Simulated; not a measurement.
# Te6Dy2Ir, PBE: a self-consistent calculation at fixed positions

Program: an electronic-structure code (development build), plane waves with its own PAW datasets. The cell is a known structure type with other elements put in, then strained and with its atoms displaced. It was generated, and needn't be a real material.

## Input

Lengths are in Å, energies in eV and positions fractional. Keys for the starting density, mixing and convergence are left out.

```yaml
crystal:
  lattice:
    - [6.800609, 0.019296, -0.004389]
    - [-3.383594, 5.919707, -0.00452]
    - [-0.003526, -0.006229, 5.434154]
  atoms:
    - { symbol: Te, position: [0.167521, 0.818458, 0.248031] }
    - { symbol: Te, position: [0.107191, 0.284263, 0.20655] }
    - { symbol: Te, position: [0.671511, 0.79706, 0.198679] }
    - { symbol: Te, position: [0.815315, 0.166705, 0.774598] }
    - { symbol: Te, position: [0.323987, 0.172826, 0.761011] }
    - { symbol: Te, position: [0.856677, 0.668078, 0.774922] }
    - { symbol: Dy, position: [0.31584, 0.656329, 0.710892] }
    - { symbol: Dy, position: [0.656141, 0.325843, 0.286491] }
    - { symbol: Ir, position: [0.976784, 0.967514, 0.987054] }
kpoints:
  mp_grid: { grid: [3, 3, 4], shift: [0.0, 0.0, 0.5] }
magnetization:
  spin_polarized: false
scf:
  occupations: { method: fermi_dirac }
  lower_state_search: "off"
hamiltonian:
  pseudopotentials: { kind: paw }
  xc: pbe
basis:
  ecutwfc: 420
```

## Result

- Free energy: -75013.5125 eV per cell, -8334.8347 eV per atom (its zero depends on the PAW datasets)
- Energy extrapolated to zero smearing: -75012.7251 eV per cell
- Valence electrons: 153
- k-points at the start of the run: 18
- Spin: not polarised

Electrons near each atom are the smooth valence density's integral over a sphere (radii in Å: Te 1.40, Dy 1.40, Ir 1.40). The spheres may overlap, only waves up to 11 Å⁻¹ are summed, and the values aren't ionic charges.

| Atom | Electrons |
|---|---|
| Te 1 | 14.31 |
| Te 2 | 14.53 |
| Te 3 | 14.69 |
| Te 4 | 14.33 |
| Te 5 | 14.33 |
| Te 6 | 14.74 |
| Dy 7 | 17.85 |
| Dy 8 | 17.86 |
| Ir 9 | 17.87 |

Long-wave Fourier components of the smooth valence density, as its integral over the cell times exp(-iG·r), in electrons:

| h k l | d, Å | Re | Im |
|---|---|---|---|
| 0 1 0 | 5.929 | 9.99 | 2.08 |
| 1 0 0 | 5.914 | 16.7 | 3.34 |
| 1 -1 0 | 5.885 | 9.58 | -3.37 |
| 0 0 1 | 5.434 | 19.3 | 1.89 |
| 0 1 -1 | 4.011 | 21.5 | 2.99 |
| 1 0 -1 | 4.006 | 8.94 | 5.25 |
| 0 1 1 | 4.002 | 11.6 | 1.88 |
| 1 0 1 | 3.997 | 26.7 | 6.33 |
| 1 -1 1 | 3.992 | 14.1 | 2.16 |
| 1 -1 -1 | 3.992 | 25.6 | 5.05 |
| 1 1 0 | 3.426 | 19.4 | 2.69 |
| 1 -2 0 | 3.409 | 16.8 | -2.34 |
| 2 -1 0 | 3.400 | 16.9 | 5.92 |
| 0 2 0 | 2.965 | -39.9 | -4.96 |

This state isn't known to be the ground state.
